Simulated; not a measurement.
# Cr4Ga2N8, a composed functional: a self-consistent calculation at fixed positions

Program: an electronic-structure code (development build), plane waves with its own PAW datasets. The cell is a known structure type with other elements put in, then strained and with its atoms displaced. It was generated, and needn't be a real material.

## Input

Lengths are in Å, energies in eV and positions fractional. Keys for the starting density, mixing and convergence are left out.

```yaml
crystal:
  lattice:
    - [-2.897119, 0.049557, 4.98015]
    - [3.008419, -0.032416, 5.046346]
    - [2.872493, 5.504995, 0.043082]
  atoms:
    - { symbol: Cr, position: [0.50306, 0.470912, 0.261446] }
    - { symbol: Cr, position: [0.782549, 0.77499, 0.25263] }
    - { symbol: Cr, position: [0.520077, 0.517683, 0.750869] }
    - { symbol: Cr, position: [0.235366, 0.234677, 0.75474] }
    - { symbol: Ga, position: [0.134449, 0.116874, 0.248971] }
    - { symbol: Ga, position: [0.875986, 0.88527, 0.750879] }
    - { symbol: "N", position: [0.326149, 0.141206, 0.089433] }
    - { symbol: "N", position: [0.139445, 0.313823, 0.41198] }
    - { symbol: "N", position: [0.242333, 0.788777, 0.39665] }
    - { symbol: "N", position: [0.766888, 0.261919, 0.098382] }
    - { symbol: "N", position: [0.692555, 0.848432, 0.899159] }
    - { symbol: "N", position: [0.865439, 0.682336, 0.592481] }
    - { symbol: "N", position: [0.722597, 0.218824, 0.59789] }
    - { symbol: "N", position: [0.212261, 0.739398, 0.899793] }
kpoints:
  mp_grid: { grid: [4, 4, 3], shift: [0.0, 0.0, 0.5] }
magnetization:
  spin_polarized: false
scf:
  occupations: { method: fermi_dirac }
  lower_state_search: "off"
hamiltonian:
  pseudopotentials: { kind: paw }
  xc: { exchange: r2scan, correlation: pbe }
basis:
  ecutwfc: 500
```

## Result

- Free energy: -24170.2971 eV per cell, -1726.4498 eV per atom (its zero depends on the PAW datasets)
- Energy extrapolated to zero smearing: -24170.0482 eV per cell
- Valence electrons: 122
- k-points at the start of the run: 26
- Spin: not polarised

Electrons near each atom are the smooth valence density's integral over a sphere (radii in Å: Cr 1.40, Ga 1.40, N 1.02). The spheres may overlap, only waves up to 11 Å⁻¹ are summed, and the values aren't ionic charges.

| Atom | Electrons |
|---|---|
| Cr 1 | 13.31 |
| Cr 2 | 13.29 |
| Cr 3 | 13.24 |
| Cr 4 | 13.44 |
| Ga 5 | 15.00 |
| Ga 6 | 15.74 |
| N 7 | 5.01 |
| N 8 | 4.92 |
| N 9 | 4.96 |
| N 10 | 4.91 |
| N 11 | 5.02 |
| N 12 | 4.92 |
| N 13 | 5.07 |
| N 14 | 5.00 |

Long-wave Fourier components of the smooth valence density, as its integral over the cell times exp(-iG·r), in electrons:

| h k l | d, Å | Re | Im |
|---|---|---|---|
| 0 0 1 | 5.544 | -0.60 | 0.33 |
| 1 1 0 | 5.012 | 1.14 | 2.60 |
| 0 1 0 | 4.702 | -0.56 | -0.89 |
| 1 0 0 | 4.632 | -1.50 | 1.08 |
| 0 1 1 | 4.621 | 2.86 | -1.08 |
| 1 0 -1 | 4.542 | -2.81 | 0.33 |
| 1 1 1 | 3.725 | -15.7 | -0.65 |
| 1 1 -1 | 3.711 | 14.3 | 0.05 |
| 0 1 -1 | 3.033 | 7.80 | 0.62 |
| 1 0 1 | 3.018 | -6.40 | -0.84 |
| 0 1 2 | 2.969 | -8.90 | -1.07 |
| 1 -1 -1 | 2.951 | 3.65 | -0.50 |
| 1 0 -2 | 2.943 | -7.49 | -0.92 |
| 1 2 0 | 2.846 | -38.0 | 1.37 |

This state isn't known to be the ground state.
